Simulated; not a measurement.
# Mg2Nd2, PBE +U: a self-consistent calculation at fixed positions

Program: an electronic-structure code (development build), plane waves with its own PAW datasets. The cell matches entry 1523334 of the Crystallography Open Database, at 0.994 times its volume per atom.

## Input

Lengths are in Å, energies in eV and positions fractional. Keys for the starting density, mixing and convergence are left out.

```yaml
crystal:
  lattice:
    - [3.8518704, 0.0, 3.8518704]
    - [0.0, 3.8518704, 0.0]
    - [3.8518704, 0.0, -3.8518704]
  atoms:
    - { symbol: Mg, position: [0.0, 0.0, 0.0] }
    - { symbol: Mg, position: [0.5, 0.0, 0.5] }
    - { symbol: Nd, position: [0.0, 0.5, 0.5], spin: 3.0 }
    - { symbol: Nd, position: [0.5, 0.5, 0.0], spin: 3.0 }
kpoints:
  mp_grid: { grid: [4, 5, 4], shift: [0.5, 0.5, 0.5] }
magnetization:
  spin_polarized: true
scf:
  occupations: { method: fermi_dirac }
hamiltonian:
  pseudopotentials: { kind: paw }
  xc: pbe
  hubbard:
    projectors: all-electron-ortho-atomic
    sites: [{ species: Nd, l: f, u_eff: 4.02 }]
basis:
  ecutwfc: 420
```

## Result

- Free energy: -18508.7556 eV per cell, -4627.1889 eV per atom (its zero depends on the PAW datasets)
- Energy extrapolated to zero smearing: -18508.6884 eV per cell
- Valence electrons: 48
- k-points at the start of the run: 40 (the crystal's symmetry wasn't imposed)
- Spin: collinear
- Total spin moment of the cell: about 7.1 μB

Electrons near each atom are the smooth valence density's integral over a sphere (radii in Å: Mg 1.40, Nd 1.40). The spheres may overlap, only waves up to 11 Å⁻¹ are summed, and the values aren't ionic charges. The spin moments are the program's own, from other spheres that don't overlap.

| Atom | Electrons | Spin moment, μB |
|---|---|---|
| Mg 1 | 8.97 | 0.04 |
| Mg 2 | 8.97 | 0.04 |
| Nd 3 | 11.46 | 3.25 |
| Nd 4 | 11.46 | 3.25 |

Long-wave Fourier components of the smooth valence density, as its integral over the cell times exp(-iG·r), in electrons:

| h k l | d, Å | Re | Im |
|---|---|---|---|
| 0 1 0 | 3.852 | -1.11 | 0.00 |
| 1 0 1 | 3.852 | -1.09 | 0.00 |
| 1 0 -1 | 3.852 | -1.09 | 0.00 |
| 0 0 2 | 2.724 | 24.8 | 0.00 |
| 1 1 1 | 2.724 | 24.8 | 0.00 |
| 1 1 -1 | 2.724 | 24.8 | 0.00 |
| 1 -1 1 | 2.724 | 24.8 | 0.00 |
| 1 -1 -1 | 2.724 | 24.8 | 0.00 |
| 2 0 0 | 2.724 | 24.8 | 0.00 |
| 0 1 2 | 2.224 | 4.01 | 0.00 |
| 0 1 -2 | 2.224 | 4.01 | 0.00 |
| 2 1 0 | 2.224 | 4.02 | 0.00 |
| 2 -1 0 | 2.224 | 4.02 | 0.00 |
| 0 2 0 | 1.926 | 17.1 | 0.00 |

This state isn't known to be the ground state. An open f shell has many self-consistent states, and a run often ends in a higher one.
